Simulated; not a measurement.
# Rh2P4, r2SCAN: a self-consistent calculation at fixed positions

Program: an electronic-structure code (development build), plane waves with its own PAW datasets. The cell is a known structure type with other elements put in, at an estimated volume. It was generated, and needn't be a real material.

## Input

Lengths are in Å, energies in eV and positions fractional. Keys for the starting density, mixing and convergence are left out.

```yaml
crystal:
  lattice:
    - [5.157116, 0.0, 0.0]
    - [0.0, 5.890439, 0.0]
    - [0.0, 0.0, 2.856309]
  atoms:
    - { symbol: Rh, position: [0.0, 0.0, 0.0] }
    - { symbol: Rh, position: [0.5, 0.5, 0.5] }
    - { symbol: P, position: [0.17067, 0.36607, 0.0] }
    - { symbol: P, position: [0.82933, 0.63393, 0.0] }
    - { symbol: P, position: [0.67067, 0.13393, 0.5] }
    - { symbol: P, position: [0.32933, 0.86607, 0.5] }
kpoints:
  mp_grid: { grid: [4, 3, 6], shift: [0.0, 0.0, 0.0] }
magnetization:
  spin_polarized: false
scf:
  occupations: { method: fermi_dirac, width: 0.0173 }
  lower_state_search: "off"
hamiltonian:
  pseudopotentials: { kind: paw }
  xc: r2scan
basis:
  ecutwfc: 500
```

## Result

- Free energy: -15870.6009 eV per cell, -2645.1001 eV per atom (its zero depends on the PAW datasets)
- Energy extrapolated to zero smearing: -15870.6004 eV per cell
- Valence electrons: 54
- k-points at the start of the run: 24
- Spin: not polarised

Electrons near each atom are the smooth valence density's integral over a sphere (radii in Å: Rh 1.40, P 1.39). The spheres may overlap, only waves up to 11 Å⁻¹ are summed, and the values aren't ionic charges.

| Atom | Electrons |
|---|---|
| Rh 1 | 16.90 |
| Rh 2 | 16.90 |
| P 3 | 4.85 |
| P 4 | 4.85 |
| P 5 | 4.85 |
| P 6 | 4.85 |

Long-wave Fourier components of the smooth valence density, as the integral over the cell of the density times exp(-iG·r), in electrons:

| h k l | d, Å | Re | Im |
|---|---|---|---|
| 1 1 0 | 3.880 | 22.1 | 0.00 |
| 1 -1 0 | 3.880 | 22.1 | 0.00 |
| 0 2 0 | 2.945 | 20.4 | 0.00 |
| 2 0 0 | 2.579 | 16.1 | 0.00 |
| 0 1 1 | 2.570 | 15.4 | 0.00 |
| 0 1 -1 | 2.570 | 15.4 | 0.00 |
| 1 2 0 | 2.558 | 3.85 | 0.00 |
| 1 -2 0 | 2.558 | -3.85 | 0.00 |
| 1 0 1 | 2.499 | 20.0 | 0.00 |
| 1 0 -1 | 2.499 | 20.0 | 0.00 |
| 2 1 0 | 2.362 | -2.15 | 0.00 |
| 2 -1 0 | 2.362 | 2.15 | 0.00 |
| 1 1 1 | 2.300 | -1.95 | 0.00 |
| 1 1 -1 | 2.300 | -1.95 | 0.00 |

This state isn't known to be the ground state.
